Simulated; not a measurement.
# CTm, PBE: a self-consistent calculation at fixed positions

Program: an electronic-structure code (development build), plane waves with its own PAW datasets. The cell is a known structure type with other elements put in, then strained and with its atoms displaced. It was generated, and needn't be a real material.

## Input

Lengths are in Å, energies in eV and positions fractional. Keys for the starting density, mixing and convergence are left out.

```yaml
crystal:
  lattice:
    - [3.259022, -0.009927, -0.009978]
    - [-0.009927, 3.25092, -0.010434]
    - [-0.009978, -0.010434, 3.387553]
  atoms:
    - { symbol: C, position: [0.021844, 0.950765, 0.973903] }
    - { symbol: Tm, position: [0.580254, 0.526347, 0.54731] }
kpoints:
  mp_grid: { grid: [6, 6, 5], shift: [0.5, 0.5, 0.0] }
magnetization:
  spin_polarized: false
scf:
  occupations: { method: fermi_dirac }
  lower_state_search: "off"
hamiltonian:
  pseudopotentials: { kind: paw }
  xc: pbe
basis:
  ecutwfc: 420
```

## Result

- Free energy: -13160.6940 eV per cell, -6580.3470 eV per atom (its zero depends on the PAW datasets)
- Energy extrapolated to zero smearing: -13160.5329 eV per cell
- Valence electrons: 27
- k-points at the start of the run: 90
- Spin: not polarised

Electrons near each atom are the smooth valence density's integral over a sphere (radii in Å: C 1.06, Tm 1.40). The spheres may overlap, only waves up to 11 Å⁻¹ are summed, and the values aren't ionic charges.

| Atom | Electrons |
|---|---|
| C 1 | 3.34 |
| Tm 2 | 20.82 |

Long-wave Fourier components of the smooth valence density, as its integral over the cell times exp(-iG·r), in electrons:

| h k l | d, Å | Re | Im |
|---|---|---|---|
| 0 0 1 | 3.388 | -13.4 | 5.39 |
| 1 0 0 | 3.259 | -11.8 | 7.63 |
| 0 1 0 | 3.251 | -13.8 | 3.53 |
| 1 0 -1 | 2.356 | 14.6 | -3.23 |
| 0 1 -1 | 2.353 | 14.8 | 1.99 |
| 1 0 1 | 2.341 | 10.8 | -9.51 |
| 0 1 1 | 2.338 | 13.3 | -5.21 |
| 1 -1 0 | 2.309 | 13.8 | -5.05 |
| 1 1 0 | 2.295 | 11.8 | -7.86 |
| 1 -1 1 | 1.908 | -8.11 | 6.37 |
| 1 -1 -1 | 1.907 | -10.4 | -0.05 |
| 1 1 -1 | 1.907 | -9.48 | 4.07 |
| 1 1 1 | 1.892 | -5.51 | 9.42 |
| 0 0 2 | 1.694 | 8.54 | -5.17 |

This state isn't known to be the ground state.
